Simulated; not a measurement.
# AgHg2Ti, r2SCAN with spin-orbit coupling: a self-consistent calculation at fixed positions

Program: an electronic-structure code (development build), plane waves with its own PAW datasets. The cell is a known structure type with other elements put in, then strained and with its atoms displaced. It was generated, and needn't be a real material.

## Input

Lengths are in Å, energies in eV and positions fractional. Keys for the starting density, mixing and convergence are left out.

```yaml
crystal:
  lattice:
    - [0.021803, 3.174672, 3.216493]
    - [3.315966, 0.057556, 3.18074]
    - [3.287248, 3.110202, 0.086273]
  atoms:
    - { symbol: Ag, position: [0.538418, 0.533516, 0.467101] }
    - { symbol: Hg, position: [0.787383, 0.749103, 0.718542] }
    - { symbol: Hg, position: [0.976038, 0.97245, 0.017871] }
    - { symbol: Ti, position: [0.227819, 0.268611, 0.255926] }
kpoints:
  mp_grid: { grid: [5, 5, 5], shift: [0.0, 0.5, 0.5] }
magnetization:
  noncollinear: true
  spin_orbit: true
scf:
  occupations: { method: fermi_dirac }
hamiltonian:
  pseudopotentials: { kind: paw_fr }
  xc: r2scan
basis:
  ecutwfc: 500
```

## Result

- Free energy: -37704.1729 eV per cell, -9426.0432 eV per atom (its zero depends on the PAW datasets)
- Energy extrapolated to zero smearing: -37704.1369 eV per cell
- Valence electrons: 71
- k-points at the start of the run: 63
- Spin: spinor wavefunctions, with every site's spin moment under 0.01 μB

Electrons near each atom are the smooth valence density's integral over a sphere (radii in Å: Ag 1.40, Hg 1.40, Ti 1.40). The spheres may overlap, only waves up to 11 Å⁻¹ are summed, and the values aren't ionic charges.

| Atom | Electrons |
|---|---|
| Ag 1 | 18.44 |
| Hg 2 | 18.98 |
| Hg 3 | 19.07 |
| Ti 4 | 10.96 |

Long-wave Fourier components of the smooth valence density, as its integral over the cell times exp(-iG·r), in electrons:

| h k l | d, Å | Re | Im |
|---|---|---|---|
| 1 1 1 | 3.741 | -0.08 | 0.47 |
| 1 0 0 | 3.709 | 4.95 | 11.4 |
| 0 1 0 | 3.648 | -0.86 | 11.5 |
| 0 0 1 | 3.606 | -2.82 | 1.22 |
| 0 1 1 | 3.290 | 5.98 | -0.71 |
| 1 1 0 | 3.153 | 3.90 | 1.18 |
| 1 0 1 | 3.112 | 5.54 | -0.26 |
| 1 2 1 | 2.295 | 32.6 | -1.82 |
| 1 -1 0 | 2.264 | 33.3 | -1.30 |
| 2 1 1 | 2.259 | 31.6 | -3.02 |
| 1 0 -1 | 2.259 | 31.4 | -4.71 |
| 1 1 2 | 2.258 | 33.5 | 1.77 |
| 0 1 -1 | 2.173 | 30.7 | -3.40 |
| 1 2 2 | 1.981 | -2.79 | 6.82 |

This state isn't known to be the ground state.
